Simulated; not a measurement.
# Ni4O8Zn2, a composed functional: a self-consistent calculation at fixed positions

Program: an electronic-structure code (development build), plane waves with its own PAW datasets. The cell is a known structure type with other elements put in, at an estimated volume. It was generated, and needn't be a real material.

## Input

Lengths are in Å, energies in eV and positions fractional. Keys for the starting density, mixing and convergence are left out.

```yaml
crystal:
  lattice:
    - [0.0, 4.113679, 4.113679]
    - [4.113679, 0.0, 4.113679]
    - [4.113679, 4.113679, 0.0]
  atoms:
    - { symbol: Ni, position: [0.625, 0.625, 0.625] }
    - { symbol: Ni, position: [0.125, 0.625, 0.625] }
    - { symbol: Ni, position: [0.625, 0.625, 0.125] }
    - { symbol: Ni, position: [0.625, 0.125, 0.625] }
    - { symbol: O, position: [0.38, 0.38, 0.38] }
    - { symbol: O, position: [0.39, 0.87, 0.87] }
    - { symbol: O, position: [0.38, 0.38, 0.86] }
    - { symbol: O, position: [0.87, 0.39, 0.87] }
    - { symbol: O, position: [0.86, 0.38, 0.38] }
    - { symbol: O, position: [0.87, 0.87, 0.87] }
    - { symbol: O, position: [0.38, 0.86, 0.38] }
    - { symbol: O, position: [0.87, 0.87, 0.39] }
    - { symbol: Zn, position: [0.0, 0.0, 0.0] }
    - { symbol: Zn, position: [0.25, 0.25, 0.25] }
kpoints:
  mp_grid: { grid: [4, 4, 4], shift: [0.0, 0.0, 0.0] }
magnetization:
  spin_polarized: false
scf:
  occupations: { method: fermi_dirac, width: 0.0402 }
  lower_state_search: "off"
hamiltonian:
  pseudopotentials: { kind: paw }
  xc: { exchange: { pbe: 0.4, slater: 0.6 }, correlation: lda }
total_charge: -2
basis:
  ecutwfc: 420
```

## Result

- Free energy: -34302.3722 eV per cell, -2450.1694 eV per atom (its zero depends on the PAW datasets)
- Energy extrapolated to zero smearing: -34302.3125 eV per cell
- Valence electrons: 146
- k-points at the start of the run: 8
- Spin: not polarised

Electrons near each atom are the smooth valence density's integral over a sphere (radii in Å: Ni 1.38, O 0.95, Zn 1.40). The spheres may overlap, only waves up to 11 Å⁻¹ are summed, and the values aren't ionic charges.

| Atom | Electrons |
|---|---|
| Ni 1 | 18.18 |
| Ni 2 | 18.18 |
| Ni 3 | 18.18 |
| Ni 4 | 18.18 |
| O 5 | 5.71 |
| O 6 | 5.71 |
| O 7 | 5.71 |
| O 8 | 5.71 |
| O 9 | 5.71 |
| O 10 | 5.71 |
| O 11 | 5.71 |
| O 12 | 5.71 |
| Zn 13 | 12.74 |
| Zn 14 | 12.74 |

Long-wave Fourier components of the smooth valence density, as its integral over the cell times exp(-iG·r), in electrons:

| h k l | d, Å | Re | Im |
|---|---|---|---|
| 0 0 1 | 4.750 | -13.7 | 13.7 |
| 0 1 0 | 4.750 | -13.7 | 13.7 |
| 1 0 0 | 4.750 | -13.7 | 13.7 |
| 1 1 1 | 4.750 | -13.7 | -13.7 |
| 0 1 -1 | 2.909 | 16.6 | 0.00 |
| 1 0 -1 | 2.909 | 16.6 | 0.00 |
| 1 1 2 | 2.909 | 16.6 | 0.00 |
| 1 2 1 | 2.909 | 16.6 | 0.00 |
| 1 -1 0 | 2.909 | 16.6 | 0.00 |
| 2 1 1 | 2.909 | 16.6 | 0.00 |
| 1 1 -1 | 2.481 | 24.5 | -24.5 |
| 1 2 0 | 2.481 | 24.5 | 24.5 |
| 2 1 0 | 2.481 | 24.5 | 24.5 |
| 2 2 1 | 2.481 | 24.5 | -24.5 |

This state isn't known to be the ground state.
